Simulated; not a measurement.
# Ag2, a composed functional: a self-consistent calculation at fixed positions

Program: an electronic-structure code (development build), plane waves with its own PAW datasets. The cell is a crystal's, with a point defect. It was generated, and needn't be a real material.

## Input

Lengths are in Å, energies in eV and positions fractional. Keys for the starting density, mixing and convergence are left out.

```yaml
crystal:
  lattice:
    - [0.000198, 3.692604, -0.036791]
    - [3.640077, 0.000198, 0.055549]
    - [1.750784, 1.892335, -4.423345]
  atoms:
    - { symbol: Ag, position: [0.260822, 0.282507, 0.380405] }
    - { symbol: Ag, position: [0.677685, 0.600217, 0.741588] }
kpoints:
  mp_grid: { grid: [5, 5, 4], shift: [0.0, 0.5, 0.5] }
magnetization:
  spin_polarized: false
scf:
  occupations: { method: fermi_dirac, width: 0.1499 }
  lower_state_search: "off"
hamiltonian:
  pseudopotentials: { kind: paw }
  xc: { exchange: r2scan, correlation: pbe }
basis:
  ecutwfc: 500
```

## Result

- Free energy: -15205.4004 eV per cell, -7602.7002 eV per atom (its zero depends on the PAW datasets)
- Energy extrapolated to zero smearing: -15205.3796 eV per cell
- Valence electrons: 38
- k-points at the start of the run: 50
- Spin: not polarised

Electrons near each atom are the smooth valence density's integral over a sphere (radii in Å: Ag 1.40). The spheres may overlap, only waves up to 11 Å⁻¹ are summed, and the values aren't ionic charges.

| Atom | Electrons |
|---|---|
| Ag 1 | 17.88 |
| Ag 2 | 17.88 |

Long-wave Fourier components of the smooth valence density, as its integral over the cell times exp(-iG·r), in electrons:

| h k l | d, Å | Re | Im |
|---|---|---|---|
| 0 0 1 | 4.431 | -12.2 | 4.91 |
| 1 0 1 | 3.433 | -20.8 | 3.99 |
| 0 1 0 | 3.403 | -13.8 | -5.35 |
| 1 0 0 | 3.384 | -6.86 | -1.34 |
| 0 1 1 | 3.330 | -14.4 | 0.21 |
| 1 1 1 | 2.592 | 21.2 | 3.82 |
| 1 -1 0 | 2.591 | 21.1 | -3.73 |
| 1 0 2 | 2.330 | 15.4 | -9.98 |
| 0 1 -1 | 2.329 | 14.7 | 13.7 |
| 1 0 -1 | 2.284 | 16.4 | 10.7 |
| 1 -1 1 | 2.273 | -2.04 | 1.28 |
| 0 1 2 | 2.259 | 18.0 | -7.55 |
| 1 1 0 | 2.245 | -11.1 | -6.96 |
| 1 1 2 | 2.230 | -2.52 | 0.52 |

This state isn't known to be the ground state.
